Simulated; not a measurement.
# Ir2Ru2Mn2, a composed functional: a self-consistent calculation at fixed positions

Program: an electronic-structure code (development build), plane waves with its own PAW datasets. The cell is a known structure type with other elements put in, at an estimated volume. It was generated, and needn't be a real material.

## Input

Lengths are in Å, energies in eV and positions fractional. Keys for the starting density, mixing and convergence are left out.

```yaml
crystal:
  lattice:
    - [3.806705, 0.0, 0.0]
    - [0.0, 3.806705, 0.0]
    - [0.0, 0.0, 6.521875]
  atoms:
    - { symbol: Ir, position: [0.0, 0.5, 0.706] }
    - { symbol: Ir, position: [0.5, 0.0, 0.294] }
    - { symbol: Ru, position: [0.0, 0.5, 0.169] }
    - { symbol: Ru, position: [0.5, 0.0, 0.831] }
    - { symbol: Mn, position: [0.0, 0.0, 0.0] }
    - { symbol: Mn, position: [0.5, 0.5, 0.0] }
kpoints:
  mp_grid: { grid: [5, 5, 3], shift: [0.0, 0.0, 0.0] }
magnetization:
  spin_polarized: false
scf:
  occupations: { method: tetrahedron }
  lower_state_search: "off"
hamiltonian:
  pseudopotentials: { kind: paw }
  xc: { exchange: pbe, correlation: lyp }
basis:
  ecutwfc: 420
```

## Result

- Free energy: -43386.7943 eV per cell, -7231.1324 eV per atom (its zero depends on the PAW datasets)
- Valence electrons: 96
- k-points at the start of the run: 12
- Spin: not polarised

Electrons near each atom are the smooth valence density's integral over a sphere (radii in Å: Ir 1.40, Ru 1.40, Mn 1.40). The spheres may overlap, only waves up to 11 Å⁻¹ are summed, and the values aren't ionic charges.

| Atom | Electrons |
|---|---|
| Ir 1 | 15.78 |
| Ir 2 | 15.78 |
| Ru 3 | 15.82 |
| Ru 4 | 15.82 |
| Mn 5 | 16.07 |
| Mn 6 | 16.07 |

Long-wave Fourier components of the smooth valence density, as its integral over the cell times exp(-iG·r), in electrons:

| h k l | d, Å | Re | Im |
|---|---|---|---|
| 0 0 1 | 6.522 | 33.1 | 0.00 |
| 0 1 1 | 3.288 | 0.00 | -2.66 |
| 0 1 -1 | 3.288 | 0.00 | 2.66 |
| 1 0 1 | 3.288 | 0.00 | 2.66 |
| 1 0 -1 | 3.288 | 0.00 | -2.66 |
| 0 0 2 | 3.261 | -7.13 | 0.00 |
| 1 1 0 | 2.692 | -15.5 | 0.00 |
| 1 -1 0 | 2.692 | -15.5 | 0.00 |
| 1 1 1 | 2.488 | 14.8 | 0.00 |
| 1 1 -1 | 2.488 | 14.8 | 0.00 |
| 1 -1 1 | 2.488 | 14.8 | 0.00 |
| 1 -1 -1 | 2.488 | 14.8 | 0.00 |
| 0 1 2 | 2.477 | 0.00 | 21.7 |
| 0 1 -2 | 2.477 | 0.00 | -21.7 |

This state isn't known to be the ground state.
